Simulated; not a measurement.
# CoCl2, a composed functional: a self-consistent calculation at fixed positions

Program: an electronic-structure code (development build), plane waves with its own PAW datasets. The cell is a known structure type with other elements put in, at an estimated volume. It was generated, and needn't be a real material.

## Input

Lengths are in Å, energies in eV and positions fractional. Keys for the starting density, mixing and convergence are left out.

```yaml
crystal:
  lattice:
    - [3.645402, 0.0, 0.0]
    - [-1.822701, 3.157013, 0.0]
    - [-1.822701, 1.052338, 5.510712]
  atoms:
    - { symbol: Co, position: [0.0, 0.0, 0.0], spin: 3.0 }
    - { symbol: Cl, position: [0.25, 0.75, 0.75] }
    - { symbol: Cl, position: [0.75, 0.25, 0.25] }
kpoints:
  mp_grid: { grid: [4, 4, 2], shift: [0, 0, 0] }
magnetization:
  spin_polarized: true
scf:
  occupations: { method: gaussian, width: 0.0466 }
hamiltonian:
  pseudopotentials: { kind: paw }
  xc: { exchange: pbe, correlation: pbe, exx: { coeff: 0.171 } }
basis:
  ecutwfc: 420
```

## Result

The hybrid ran on the mesh above. Its free energy and density were then corrected to a 6×6×3 mesh, by adding the change that a PBE run showed between the two meshes.

- Free energy: -7287.9331 eV per cell, -2429.3110 eV per atom (its zero depends on the PAW datasets)
- Valence electrons: 31
- k-points at the start of the run: 14
- Spin: collinear
- Total spin moment of the cell: about 3.0 μB

Electrons near each atom are the smooth valence density's integral over a sphere (radii in Å: Co 1.39, Cl 1.28). The spheres may overlap, only waves up to 11 Å⁻¹ are summed, and the values aren't ionic charges. The spin moments are the program's own, from other spheres that don't overlap.

| Atom | Electrons | Spin moment, μB |
|---|---|---|
| Co 1 | 15.92 | 2.68 |
| Cl 2 | 6.25 | 0.12 |
| Cl 3 | 6.25 | 0.12 |

Long-wave Fourier components of the smooth valence density, as its integral over the cell times exp(-iG·r), in electrons:

| h k l | d, Å | Re | Im |
|---|---|---|---|
| 0 0 1 | 5.511 | 15.1 | 0.00 |
| 0 1 0 | 3.101 | 12.5 | 0.00 |
| 1 0 0 | 3.101 | 12.5 | 0.00 |
| 1 -1 -1 | 3.101 | 12.5 | 0.00 |
| 0 1 1 | 2.949 | 5.44 | 0.00 |
| 1 -1 0 | 2.949 | 5.44 | 0.00 |
| 1 0 -1 | 2.949 | 5.44 | 0.00 |
| 0 0 2 | 2.755 | 5.82 | 0.00 |
| 0 1 -1 | 2.509 | 16.4 | 0.00 |
| 1 -1 -2 | 2.509 | 16.4 | 0.00 |
| 1 0 1 | 2.509 | 16.4 | 0.00 |
| 0 1 2 | 2.283 | 10.6 | 0.00 |
| 1 0 -2 | 2.283 | 10.6 | 0.00 |
| 1 -1 1 | 2.283 | 10.6 | 0.00 |

This state isn't known to be the ground state.
